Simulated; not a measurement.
# P2Eu2Au2, r2SCAN +U: a self-consistent calculation at fixed positions

Program: an electronic-structure code (development build), plane waves with its own PAW datasets. The cell is strained, with displaced atoms. It was generated, and needn't be a real material.

## Input

Lengths are in Å, energies in eV and positions fractional. Keys for the starting density, mixing and convergence are left out.

```yaml
crystal:
  lattice:
    - [4.261177, 0.037786, 0.019328]
    - [-2.097865, 3.645355, -0.001844]
    - [0.037006, 0.017288, 8.201518]
  atoms:
    - { symbol: P, position: [0.364982, 0.715054, 0.255872] }
    - { symbol: P, position: [0.712441, 0.31634, 0.761201] }
    - { symbol: Eu, position: [0.017906, 0.017699, 0.01135] }
    - { symbol: Eu, position: [0.029006, 0.004119, 0.485803] }
    - { symbol: Au, position: [0.325394, 0.653242, 0.724612] }
    - { symbol: Au, position: [0.626212, 0.337508, 0.285102] }
  symmetry: { detect: false, time_reversal: true }
kpoints:
  mp_grid: { grid: [5, 5, 3], shift: [0.5, 0.0, 0.5] }
magnetization:
  spin_polarized: true
scf:
  occupations: { method: gaussian, width: 0.0102 }
  lower_state_search: "off"
hamiltonian:
  pseudopotentials: { kind: paw }
  xc: r2scan
  hubbard: { projectors: atomic, sites: [{ species: Eu, l: f, u_eff: 4.97 }] }
basis:
  ecutwfc: 500
```

## Result

- Free energy: -45410.7177 eV per cell, -7568.4529 eV per atom (its zero depends on the PAW datasets)
- Energy extrapolated to zero smearing: -45410.7176 eV per cell
- Valence electrons: 82
- k-points at the start of the run: 38
- Spin: collinear
- Total spin moment of the cell: about 14.1 μB

Electrons near each atom are the smooth valence density's integral over a sphere (radii in Å: P 1.39, Eu 1.40, Au 1.40). The spheres may overlap, only waves up to 11 Å⁻¹ are summed, and the values aren't ionic charges. The spin moments are the program's own, from other spheres that don't overlap.

| Atom | Electrons | Spin moment, μB |
|---|---|---|
| P 1 | 4.90 | -0.05 |
| P 2 | 4.75 | -0.05 |
| Eu 3 | 14.86 | 6.92 |
| Eu 4 | 14.99 | 6.84 |
| Au 5 | 18.11 | -0.02 |
| Au 6 | 18.23 | -0.02 |

Long-wave Fourier components of the smooth valence density, as its integral over the cell times exp(-iG·r), in electrons:

| h k l | d, Å | Re | Im |
|---|---|---|---|
| 0 0 1 | 8.201 | -6.55 | -2.26 |
| 0 0 2 | 4.101 | -8.64 | 2.72 |
| 1 0 0 | 3.712 | 4.47 | -5.27 |
| 0 1 0 | 3.664 | 6.23 | -1.82 |
| 1 -1 0 | 3.655 | 9.37 | -2.46 |
| 1 0 1 | 3.394 | 19.2 | 3.12 |
| 1 0 -1 | 3.369 | -13.0 | -1.51 |
| 0 1 1 | 3.350 | -14.4 | -3.26 |
| 1 -1 1 | 3.346 | -18.6 | -2.67 |
| 0 1 -1 | 3.340 | 19.4 | 2.41 |
| 1 -1 -1 | 3.332 | 21.8 | 7.49 |
| 1 0 2 | 2.766 | 24.3 | -2.23 |
| 1 0 -2 | 2.738 | 36.6 | 0.80 |
| 0 1 2 | 2.738 | 36.2 | -1.68 |

This state isn't known to be the ground state.
